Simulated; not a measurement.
# AgTe3, PBE with spin-orbit coupling: a self-consistent calculation at fixed positions

Program: an electronic-structure code (development build), plane waves with its own PAW datasets. The cell matches entry 1509559 of the Crystallography Open Database, at 1.044 times its volume per atom.

## Input

Lengths are in Å, energies in eV and positions fractional. Keys for the starting density, mixing and convergence are left out.

```yaml
crystal:
  lattice:
    - [4.384844, 2.531594, 1.782676]
    - [-4.384844, 2.531594, 1.782676]
    - [0.0, -5.063179, 1.782676]
  atoms:
    - { symbol: Ag, position: [0.0, 0.0, 0.0] }
    - { symbol: Te, position: [0.5085, 0.0069, 0.5085] }
    - { symbol: Te, position: [0.5085, 0.5085, 0.0069] }
    - { symbol: Te, position: [0.0069, 0.5085, 0.5085] }
kpoints:
  mp_grid: { grid: [4, 4, 4], shift: [0.5, 0.5, 0.5] }
magnetization:
  noncollinear: true
  spin_orbit: true
scf:
  occupations: { method: fermi_dirac }
hamiltonian:
  pseudopotentials: { kind: paw_fr }
  xc: pbe
basis:
  ecutwfc: 420
```

## Result

- Free energy: -28541.2969 eV per cell, -7135.3242 eV per atom (its zero depends on the PAW datasets)
- Energy extrapolated to zero smearing: -28541.2780 eV per cell
- Valence electrons: 67
- k-points at the start of the run: 10
- Spin: spinor wavefunctions, with every site's spin moment under 0.01 μB

Electrons near each atom are the smooth valence density's integral over a sphere (radii in Å: Ag 1.40, Te 1.40). The spheres may overlap, only waves up to 11 Å⁻¹ are summed, and the values aren't ionic charges.

| Atom | Electrons |
|---|---|
| Ag 1 | 17.88 |
| Te 2 | 13.98 |
| Te 3 | 13.98 |
| Te 4 | 13.98 |

Long-wave Fourier components of the smooth valence density, as the integral over the cell of the density times exp(-iG·r), in electrons:

| h k l | d, Å | Re | Im |
|---|---|---|---|
| 1 -1 0 | 4.385 | 3.41 | 0.00 |
| 0 1 -1 | 4.385 | 3.41 | 0.00 |
| 1 0 -1 | 4.385 | 3.41 | 0.00 |
| 0 0 1 | 4.373 | 3.44 | 0.77 |
| 0 1 0 | 4.373 | 3.44 | 0.77 |
| 1 0 0 | 4.373 | 3.44 | 0.77 |
| 1 -1 1 | 3.096 | 41.7 | -1.44 |
| 1 -1 -1 | 3.096 | 41.7 | 1.44 |
| 1 1 -1 | 3.096 | 41.7 | -1.44 |
| 1 -2 1 | 2.532 | 2.98 | -0.32 |
| 2 -1 -1 | 2.532 | 2.98 | 0.32 |
| 1 1 -2 | 2.532 | 2.98 | -0.32 |
| 0 1 -2 | 2.529 | 2.98 | -0.19 |
| 0 2 -1 | 2.529 | 2.98 | 0.19 |

This state isn't known to be the ground state.
